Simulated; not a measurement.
# Si2N3Tm3Ni2, PBE: a self-consistent calculation at fixed positions

Program: an electronic-structure code (development build), plane waves with its own PAW datasets. The cell is a known structure type with other elements put in, at an estimated volume. It was generated, and needn't be a real material.

## Input

Lengths are in Å, energies in eV and positions fractional. Keys for the starting density, mixing and convergence are left out.

```yaml
crystal:
  lattice:
    - [0.0, 3.52896802, 0.0]
    - [3.52896802, 0.0, 0.0]
    - [1.76448352, 1.76448352, -9.99218972]
  atoms:
    - { symbol: Si, position: [0.19767, 0.19767, 0.60466], spin: 0.0 }
    - { symbol: Si, position: [0.80233, 0.80233, 0.39534], spin: 0.0 }
    - { symbol: "N", position: [0.11431, 0.11431, 0.77138], spin: 0.0 }
    - { symbol: "N", position: [0.88569, 0.88569, 0.22862], spin: 0.0 }
    - { symbol: Tm, position: [0.37306, 0.37306, 0.25388], spin: 2.0 }
    - { symbol: Tm, position: [0.62694, 0.62694, 0.74612], spin: -2.0 }
    - { symbol: "N", position: [0.5, 0.5, 0.0], spin: 0.0 }
    - { symbol: Tm, position: [0.0, 0.0, 0.0], spin: 2.0 }
    - { symbol: Ni, position: [0.25, 0.75, 0.5], spin: -2.0 }
    - { symbol: Ni, position: [0.75, 0.25, 0.5], spin: 2.0 }
kpoints:
  mp_grid: { grid: [5, 5, 2], shift: [0.5, 0.5, 0.0] }
magnetization:
  spin_polarized: true
scf:
  occupations: { method: fermi_dirac }
hamiltonian:
  pseudopotentials: { kind: paw }
  xc: pbe
basis:
  ecutwfc: 420
```

## Result

- Free energy: -52845.7668 eV per cell, -5284.5767 eV per atom (its zero depends on the PAW datasets)
- Energy extrapolated to zero smearing: -52845.4853 eV per cell
- Valence electrons: 128
- k-points at the start of the run: 26
- Spin: collinear
- Total spin moment of the cell: about 1.8 μB

Electrons near each atom are the smooth valence density's integral over a sphere (radii in Å: Si 1.40, N 1.02, Tm 1.40, Ni 1.38). The spheres may overlap, only waves up to 11 Å⁻¹ are summed, and the values aren't ionic charges. The spin moments are the program's own, from other spheres that don't overlap.

| Atom | Electrons | Spin moment, μB |
|---|---|---|
| Si 1 | 5.75 | 0.00 |
| Si 2 | 5.75 | 0.00 |
| N 3 | 5.05 | 0.00 |
| N 4 | 5.05 | 0.03 |
| Tm 5 | 20.98 | 1.50 |
| Tm 6 | 20.98 | -1.49 |
| N 7 | 4.68 | 0.10 |
| Tm 8 | 20.99 | 1.68 |
| Ni 9 | 19.08 | -0.01 |
| Ni 10 | 19.08 | 0.00 |

Long-wave Fourier components of the smooth valence density, as its integral over the cell times exp(-iG·r), in electrons:

| h k l | d, Å | Re | Im |
|---|---|---|---|
| 0 0 1 | 9.992 | -13.5 | 0.00 |
| 0 0 2 | 4.996 | 10.1 | 0.00 |
| 0 1 0 | 3.475 | -3.86 | 0.00 |
| 1 0 0 | 3.475 | -3.87 | 0.00 |
| 0 1 1 | 3.475 | -3.86 | 0.00 |
| 1 0 1 | 3.475 | -3.87 | 0.00 |
| 0 0 3 | 3.331 | -7.53 | 0.00 |
| 0 1 2 | 3.118 | 30.1 | 0.00 |
| 0 1 -1 | 3.118 | 30.1 | 0.00 |
| 1 0 2 | 3.118 | 30.1 | 0.00 |
| 1 0 -1 | 3.118 | 30.1 | 0.00 |
| 0 1 3 | 2.645 | 26.5 | 0.00 |
| 0 1 -2 | 2.645 | 26.5 | 0.00 |
| 1 0 3 | 2.645 | 26.5 | 0.00 |

This state isn't known to be the ground state. An open f shell has many self-consistent states, and a run often ends in a higher one.
